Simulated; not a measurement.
# O6V4, a composed functional: a self-consistent calculation at fixed positions

Program: an electronic-structure code (development build), plane waves with its own PAW datasets. The cell is disordered. It was generated, and needn't be a real material.

## Input

Lengths are in Å, energies in eV and positions fractional. Keys for the starting density, mixing and convergence are left out.

```yaml
crystal:
  lattice:
    - [5.079725, -0.593781, -0.38472]
    - [-0.163994, 4.769624, 0.164798]
    - [0.133994, -1.367632, 4.659274]
  atoms:
    - { symbol: O, position: [0.487377, 0.746704, 0.955212] }
    - { symbol: O, position: [0.1849, 0.603492, 0.044689] }
    - { symbol: O, position: [0.456614, 0.554871, 0.200157] }
    - { symbol: O, position: [0.752507, 0.968332, 0.896836] }
    - { symbol: O, position: [0.635516, 0.317004, 0.003217] }
    - { symbol: O, position: [0.438465, 0.847618, 0.476723] }
    - { symbol: V, position: [0.002837, 0.265928, 0.685309] }
    - { symbol: V, position: [0.986742, 0.703841, 0.437502] }
    - { symbol: V, position: [0.22609, 0.07947, 0.10143] }
    - { symbol: V, position: [0.525294, 0.390774, 0.579253] }
kpoints:
  mp_grid: { grid: [4, 4, 4], shift: [0.0, 0.0, 0.0] }
magnetization:
  spin_polarized: false
scf:
  occupations: { method: gaussian, width: 0.1046 }
  lower_state_search: "off"
hamiltonian:
  pseudopotentials: { kind: paw }
  xc: { exchange: { rpw86: 0.71, pbe: 0.29 }, correlation: lyp }
basis:
  ecutwfc: 420
```

## Result

- Free energy: -15128.6104 eV per cell, -1512.8610 eV per atom (its zero depends on the PAW datasets)
- Energy extrapolated to zero smearing: -15128.5781 eV per cell
- Valence electrons: 88
- k-points at the start of the run: 36
- Spin: not polarised

Electrons near each atom are the smooth valence density's integral over a sphere (radii in Å: O 0.95, V 1.40). The spheres may overlap, only waves up to 11 Å⁻¹ are summed, and the values aren't ionic charges.

| Atom | Electrons |
|---|---|
| O 1 | 5.59 |
| O 2 | 5.68 |
| O 3 | 5.63 |
| O 4 | 5.49 |
| O 5 | 5.53 |
| O 6 | 5.50 |
| V 7 | 12.15 |
| V 8 | 11.92 |
| V 9 | 11.92 |
| V 10 | 12.02 |

Long-wave Fourier components of the smooth valence density, as its integral over the cell times exp(-iG·r), in electrons:

| h k l | d, Å | Re | Im |
|---|---|---|---|
| 1 0 0 | 5.062 | -4.08 | -7.66 |
| 0 0 1 | 4.698 | 1.03 | 1.84 |
| 0 1 0 | 4.565 | -5.95 | -1.42 |
| 0 1 -1 | 3.790 | -3.33 | -2.13 |
| 1 -1 0 | 3.698 | 3.53 | -1.54 |
| 1 0 -1 | 3.537 | 5.18 | -7.88 |
| 1 0 1 | 3.357 | -16.4 | -1.75 |
| 1 -1 1 | 3.176 | -11.9 | 7.07 |
| 1 1 0 | 3.148 | 8.60 | -3.48 |
| 0 1 1 | 2.924 | 19.7 | -2.51 |
| 1 1 -1 | 2.909 | -0.95 | -5.43 |
| 1 -1 -1 | 2.695 | 12.0 | 9.16 |
| 2 0 0 | 2.531 | 17.2 | -4.78 |
| 1 1 1 | 2.396 | 3.99 | -3.43 |

This state isn't known to be the ground state.
